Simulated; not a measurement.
# Au2Zr2, HSE06: a self-consistent calculation at fixed positions

Program: an electronic-structure code (development build), plane waves with its own PAW datasets. The cell is a known structure type with other elements put in, then strained and with its atoms displaced. It was generated, and needn't be a real material.

## Input

Lengths are in Å, energies in eV and positions fractional. Keys for the starting density, mixing and convergence are left out.

```yaml
crystal:
  lattice:
    - [3.396271, 0.007377, -0.004535]
    - [0.007377, 3.382663, 0.001254]
    - [-0.008634, 0.002387, 6.618548]
  atoms:
    - { symbol: Au, position: [0.078635, 0.45412, 0.108124] }
    - { symbol: Au, position: [0.511694, 0.016106, 0.864786] }
    - { symbol: Zr, position: [0.969703, 0.499909, 0.638722] }
    - { symbol: Zr, position: [0.507072, 0.013902, 0.331977] }
kpoints:
  mp_grid: { grid: [3, 3, 2], shift: [0, 0, 0] }
magnetization:
  spin_polarized: false
scf:
  occupations: { method: gaussian, width: 0.0335 }
hamiltonian:
  pseudopotentials: { kind: paw }
  xc: hse06
basis:
  ecutwfc: 420
```

## Result

The hybrid ran on the mesh above. Its free energy and density were then corrected to a 5×5×3 mesh, by adding the change that a PBE run showed between the two meshes.

- Free energy: -34678.2549 eV per cell, -8669.5637 eV per atom (its zero depends on the PAW datasets)
- Valence electrons: 62
- k-points at the start of the run: 10
- Spin: not polarised

Electrons near each atom are the smooth valence density's integral over a sphere (radii in Å: Au 1.40, Zr 1.40). The spheres may overlap, only waves up to 11 Å⁻¹ are summed, and the values aren't ionic charges.

| Atom | Electrons |
|---|---|
| Au 1 | 18.11 |
| Au 2 | 18.09 |
| Zr 3 | 10.03 |
| Zr 4 | 10.08 |

Long-wave Fourier components of the smooth valence density, as its integral over the cell times exp(-iG·r), in electrons:

| h k l | d, Å | Re | Im |
|---|---|---|---|
| 0 0 1 | 6.619 | 12.9 | 1.02 |
| 1 0 0 | 3.396 | -1.65 | -3.63 |
| 0 1 0 | 3.383 | 0.45 | -5.59 |
| 0 0 2 | 3.309 | -3.42 | -0.65 |
| 1 0 -1 | 3.025 | 4.32 | 1.20 |
| 1 0 1 | 3.018 | -5.34 | -10.5 |
| 0 1 1 | 3.013 | -1.82 | 3.19 |
| 0 1 -1 | 3.011 | 1.52 | -9.46 |
| 1 1 0 | 2.402 | -26.5 | 3.24 |
| 1 -1 0 | 2.392 | -24.0 | 5.24 |
| 1 0 -2 | 2.373 | 8.56 | 23.3 |
| 1 0 2 | 2.367 | 0.04 | -25.6 |
| 0 1 2 | 2.366 | -5.71 | 24.9 |
| 0 1 -2 | 2.365 | -3.10 | -25.3 |

This state isn't known to be the ground state.
